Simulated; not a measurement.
# Na2Be2As, r2SCAN: a self-consistent calculation at fixed positions

Program: an electronic-structure code (development build), plane waves with its own PAW datasets. The cell is a crystal's, with a point defect. It was generated, and needn't be a real material.

## Input

Lengths are in Å, energies in eV and positions fractional. Keys for the starting density, mixing and convergence are left out.

```yaml
crystal:
  lattice:
    - [3.788113, 0.19985, 0.183408]
    - [-1.720981, 3.036378, -0.100684]
    - [0.429617, -0.024289, 8.662448]
  atoms:
    - { symbol: Na, position: [0.914086, 0.893919, 0.025351] }
    - { symbol: Na, position: [0.979837, 0.024004, 0.480954] }
    - { symbol: Be, position: [0.296896, 0.637368, 0.781283] }
    - { symbol: Be, position: [0.657527, 0.317259, 0.233401] }
    - { symbol: As, position: [0.296527, 0.716809, 0.250117] }
kpoints:
  mp_grid: { grid: [5, 6, 2], shift: [0.0, 0.5, 0.5] }
magnetization:
  spin_polarized: false
scf:
  occupations: { method: fermi_dirac }
  lower_state_search: "off"
hamiltonian:
  pseudopotentials: { kind: paw }
  xc: r2scan
basis:
  ecutwfc: 500
```

## Result

- Free energy: -8026.3885 eV per cell, -1605.2777 eV per atom (its zero depends on the PAW datasets)
- Energy extrapolated to zero smearing: -8026.3666 eV per cell
- Valence electrons: 37
- k-points at the start of the run: 30
- Spin: not polarised

Electrons near each atom are the smooth valence density's integral over a sphere (radii in Å: Na 1.40, Be 1.31, As 1.40). The spheres may overlap, only waves up to 11 Å⁻¹ are summed, and the values aren't ionic charges.

| Atom | Electrons |
|---|---|
| Na 1 | 8.42 |
| Na 2 | 8.32 |
| Be 3 | 1.14 |
| Be 4 | 2.37 |
| As 5 | 14.52 |

Long-wave Fourier components of the smooth valence density, as its integral over the cell times exp(-iG·r), in electrons:

| h k l | d, Å | Re | Im |
|---|---|---|---|
| 0 0 1 | 8.631 | 0.48 | -16.6 |
| 0 0 2 | 4.316 | 0.06 | -0.36 |
| 1 0 0 | 3.385 | 9.09 | -6.03 |
| 1 0 1 | 3.243 | -9.57 | 4.19 |
| 0 1 0 | 3.123 | 9.34 | 13.2 |
| 1 -1 0 | 3.076 | 3.53 | 5.77 |
| 1 0 -1 | 3.068 | 7.38 | 1.04 |
| 1 -1 1 | 2.981 | 4.28 | 4.50 |
| 0 1 -1 | 2.949 | -11.1 | 4.59 |
| 0 1 1 | 2.924 | 8.17 | 5.42 |
| 0 0 3 | 2.877 | -0.66 | 4.71 |
| 1 -1 -1 | 2.821 | -4.02 | -9.37 |
| 1 0 2 | 2.776 | 15.6 | 12.8 |
| 1 -1 2 | 2.615 | 19.3 | -3.82 |

This state isn't known to be the ground state.
